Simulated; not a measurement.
# Si2S2Hf2, PBEsol: a self-consistent calculation at fixed positions

Program: an electronic-structure code (development build), plane waves with its own PAW datasets. The cell matches entry 1538432 of the Crystallography Open Database, at 0.985 times its volume per atom.

## Input

Lengths are in Å, energies in eV and positions fractional. Keys for the starting density, mixing and convergence are left out.

```yaml
crystal:
  lattice:
    - [3.502713, 0.0, 0.0]
    - [0.0, 3.502713, 0.0]
    - [0.0, 0.0, 7.960711]
  atoms:
    - { symbol: Si, position: [0.0, 0.0, 0.0] }
    - { symbol: Si, position: [0.5, 0.5, 0.0] }
    - { symbol: S, position: [0.0, 0.5, 0.615] }
    - { symbol: S, position: [0.5, 0.0, 0.385] }
    - { symbol: Hf, position: [0.0, 0.5, 0.269] }
    - { symbol: Hf, position: [0.5, 0.0, 0.731] }
kpoints:
  mp_grid: { grid: [5, 5, 3], shift: [0.0, 0.0, 0.5] }
magnetization:
  spin_polarized: false
scf:
  occupations: { method: methfessel_paxton, width: 0.1065 }
  lower_state_search: "off"
hamiltonian:
  pseudopotentials: { kind: paw }
  xc: pbesol
basis:
  ecutwfc: 420
```

## Result

- Free energy: -34216.2474 eV per cell, -5702.7079 eV per atom (its zero depends on the PAW datasets)
- Energy extrapolated to zero smearing: -34216.2469 eV per cell
- Valence electrons: 72
- k-points at the start of the run: 12
- Spin: not polarised

Electrons near each atom are the smooth valence density's integral over a sphere (radii in Å: Si 1.40, S 1.32, Hf 1.40). The spheres may overlap, only waves up to 11 Å⁻¹ are summed, and the values aren't ionic charges.

| Atom | Electrons |
|---|---|
| Si 1 | 3.72 |
| Si 2 | 3.72 |
| S 3 | 5.50 |
| S 4 | 5.50 |
| Hf 5 | 24.10 |
| Hf 6 | 24.10 |

Long-wave Fourier components of the smooth valence density, as its integral over the cell times exp(-iG·r), in electrons:

| h k l | d, Å | Re | Im |
|---|---|---|---|
| 0 0 1 | 7.961 | -7.02 | 0.00 |
| 0 0 2 | 3.980 | -34.5 | 0.00 |
| 0 1 1 | 3.206 | 0.00 | 32.1 |
| 0 1 -1 | 3.206 | 0.00 | -32.1 |
| 1 0 1 | 3.206 | 0.00 | -32.1 |
| 1 0 -1 | 3.206 | 0.00 | 32.1 |
| 0 0 3 | 2.654 | 14.6 | 0.00 |
| 0 1 2 | 2.630 | 0.00 | -3.37 |
| 0 1 -2 | 2.630 | 0.00 | 3.37 |
| 1 0 2 | 2.630 | 0.00 | 3.37 |
| 1 0 -2 | 2.630 | 0.00 | -3.37 |
| 1 1 0 | 2.477 | -32.5 | 0.00 |
| 1 -1 0 | 2.477 | -32.5 | 0.00 |
| 1 1 1 | 2.365 | 6.55 | 0.00 |

This state isn't known to be the ground state.
